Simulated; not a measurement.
# Am2Cl2O2, r2SCAN: a self-consistent calculation at fixed positions

Program: an electronic-structure code (development build), plane waves with its own PAW datasets. The cell is a known structure type with other elements put in, at an estimated volume. It was generated, and needn't be a real material.

## Input

Lengths are in Å, energies in eV and positions fractional. Keys for the starting density, mixing and convergence are left out.

```yaml
crystal:
  lattice:
    - [3.890146, 0.0, 0.0]
    - [0.0, 3.890146, 0.0]
    - [0.0, 0.0, 7.467674]
  atoms:
    - { symbol: Am, position: [0.0, 0.5, 0.1789] }
    - { symbol: Am, position: [0.5, 0.0, 0.8211] }
    - { symbol: Cl, position: [0.0, 0.5, 0.6183] }
    - { symbol: Cl, position: [0.5, 0.0, 0.3817] }
    - { symbol: O, position: [0.0, 0.0, 0.0] }
    - { symbol: O, position: [0.5, 0.5, 0.0] }
kpoints:
  mp_grid: { grid: [5, 5, 3], shift: [0.5, 0.5, 0.5] }
magnetization:
  spin_polarized: false
scf:
  occupations: { method: fermi_dirac, width: 0.0152 }
  lower_state_search: standard
hamiltonian:
  pseudopotentials: { kind: paw }
  xc: r2scan
basis:
  ecutwfc: 500
```

## Result

- Free energy: -34549.7053 eV per cell, -5758.2842 eV per atom (its zero depends on the PAW datasets)
- Energy extrapolated to zero smearing: -34549.7053 eV per cell
- Valence electrons: 60
- k-points at the start of the run: 38 (the crystal's symmetry wasn't imposed)
- Spin: not polarised

Electrons near each atom are the smooth valence density's integral over a sphere (radii in Å: Am 1.40, Cl 1.28, O 0.95). The spheres may overlap, only waves up to 11 Å⁻¹ are summed, and the values aren't ionic charges.

| Atom | Electrons |
|---|---|
| Am 1 | 14.28 |
| Am 2 | 14.28 |
| Cl 3 | 6.24 |
| Cl 4 | 6.24 |
| O 5 | 5.73 |
| O 6 | 5.73 |

Long-wave Fourier components of the smooth valence density, as the integral over the cell of the density times exp(-iG·r), in electrons:

| h k l | d, Å | Re | Im |
|---|---|---|---|
| 0 0 1 | 7.468 | 15.1 | 0.00 |
| 0 0 2 | 3.734 | -2.21 | 0.00 |
| 0 1 1 | 3.450 | 0.00 | 12.1 |
| 0 1 -1 | 3.450 | 0.00 | -12.1 |
| 1 0 1 | 3.450 | 0.00 | -12.1 |
| 1 0 -1 | 3.450 | 0.00 | 12.1 |
| 1 1 0 | 2.751 | -13.2 | 0.00 |
| 1 -1 0 | 2.751 | -13.2 | 0.00 |
| 0 1 2 | 2.694 | 0.00 | 17.7 |
| 0 1 -2 | 2.694 | 0.00 | -17.7 |
| 1 0 2 | 2.694 | 0.00 | -17.7 |
| 1 0 -2 | 2.694 | 0.00 | 17.7 |
| 1 1 1 | 2.581 | 6.01 | 0.00 |
| 1 1 -1 | 2.581 | 6.02 | 0.01 |

This state isn't known to be the ground state.
